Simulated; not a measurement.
# Rh8Nb6, r2SCAN: a self-consistent calculation at fixed positions

Program: an electronic-structure code (development build), plane waves with its own PAW datasets. The cell is a known structure type with other elements put in, at an estimated volume. It was generated, and needn't be a real material.

## Input

Lengths are in Å, energies in eV and positions fractional. Keys for the starting density, mixing and convergence are left out.

```yaml
crystal:
  lattice:
    - [7.115919, 0.0, 0.0]
    - [-2.875911, 6.508876, 0.0]
    - [-2.875911, -4.414846, 4.782736]
  atoms:
    - { symbol: Rh, position: [0.0, 0.0, 0.0] }
    - { symbol: Rh, position: [0.5, 0.5, 0.5] }
    - { symbol: Rh, position: [0.0605, 0.5931, 0.7574] }
    - { symbol: Rh, position: [0.7574, 0.0605, 0.5931] }
    - { symbol: Rh, position: [0.5931, 0.7574, 0.0605] }
    - { symbol: Rh, position: [0.9395, 0.4069, 0.2426] }
    - { symbol: Rh, position: [0.2426, 0.9395, 0.4069] }
    - { symbol: Rh, position: [0.4069, 0.2426, 0.9395] }
    - { symbol: Nb, position: [0.4989, 0.1125, 0.2513] }
    - { symbol: Nb, position: [0.2513, 0.4989, 0.1125] }
    - { symbol: Nb, position: [0.1125, 0.2513, 0.4989] }
    - { symbol: Nb, position: [0.5011, 0.8875, 0.7487] }
    - { symbol: Nb, position: [0.7487, 0.5011, 0.8875] }
    - { symbol: Nb, position: [0.8875, 0.7487, 0.5011] }
kpoints:
  mp_grid: { grid: [4, 4, 4], shift: [0.0, 0.0, 0.0] }
magnetization:
  spin_polarized: false
scf:
  occupations: { method: methfessel_paxton, width: 0.1222 }
  lower_state_search: "off"
hamiltonian:
  pseudopotentials: { kind: paw }
  xc: r2scan
basis:
  ecutwfc: 500
```

## Result

- Free energy: -78709.3030 eV per cell, -5622.0931 eV per atom (its zero depends on the PAW datasets)
- Energy extrapolated to zero smearing: -78709.3053 eV per cell
- Valence electrons: 214
- k-points at the start of the run: 14
- Spin: not polarised

Electrons near each atom are the smooth valence density's integral over a sphere (radii in Å: Rh 1.40, Nb 1.40). The spheres may overlap, only waves up to 11 Å⁻¹ are summed, and the values aren't ionic charges.

| Atom | Electrons |
|---|---|
| Rh 1 | 16.43 |
| Rh 2 | 16.73 |
| Rh 3 | 16.50 |
| Rh 4 | 16.50 |
| Rh 5 | 16.50 |
| Rh 6 | 16.50 |
| Rh 7 | 16.50 |
| Rh 8 | 16.50 |
| Nb 9 | 11.36 |
| Nb 10 | 11.36 |
| Nb 11 | 11.36 |
| Nb 12 | 11.36 |
| Nb 13 | 11.36 |
| Nb 14 | 11.36 |

Long-wave Fourier components of the smooth valence density, as its integral over the cell times exp(-iG·r), in electrons:

| h k l | d, Å | Re | Im |
|---|---|---|---|
| 1 0 -1 | 5.962 | 4.04 | 0.00 |
| 1 -1 0 | 5.962 | 4.04 | 0.00 |
| 0 1 -1 | 5.962 | 4.04 | 0.00 |
| 1 0 0 | 4.783 | -0.86 | 0.00 |
| 0 0 1 | 4.783 | -0.86 | 0.00 |
| 0 1 0 | 4.783 | -0.86 | 0.00 |
| 1 -1 1 | 3.731 | 7.24 | 0.00 |
| 1 1 -1 | 3.731 | 7.24 | 0.00 |
| 1 -1 -1 | 3.731 | 7.24 | 0.00 |
| 2 -1 -1 | 3.442 | 12.5 | 0.00 |
| 1 1 -2 | 3.442 | 12.5 | 0.00 |
| 1 -2 1 | 3.442 | 12.5 | 0.00 |
| 2 0 -1 | 3.163 | 7.43 | 0.00 |
| 2 -1 0 | 3.163 | -24.7 | 0.00 |

This state isn't known to be the ground state.
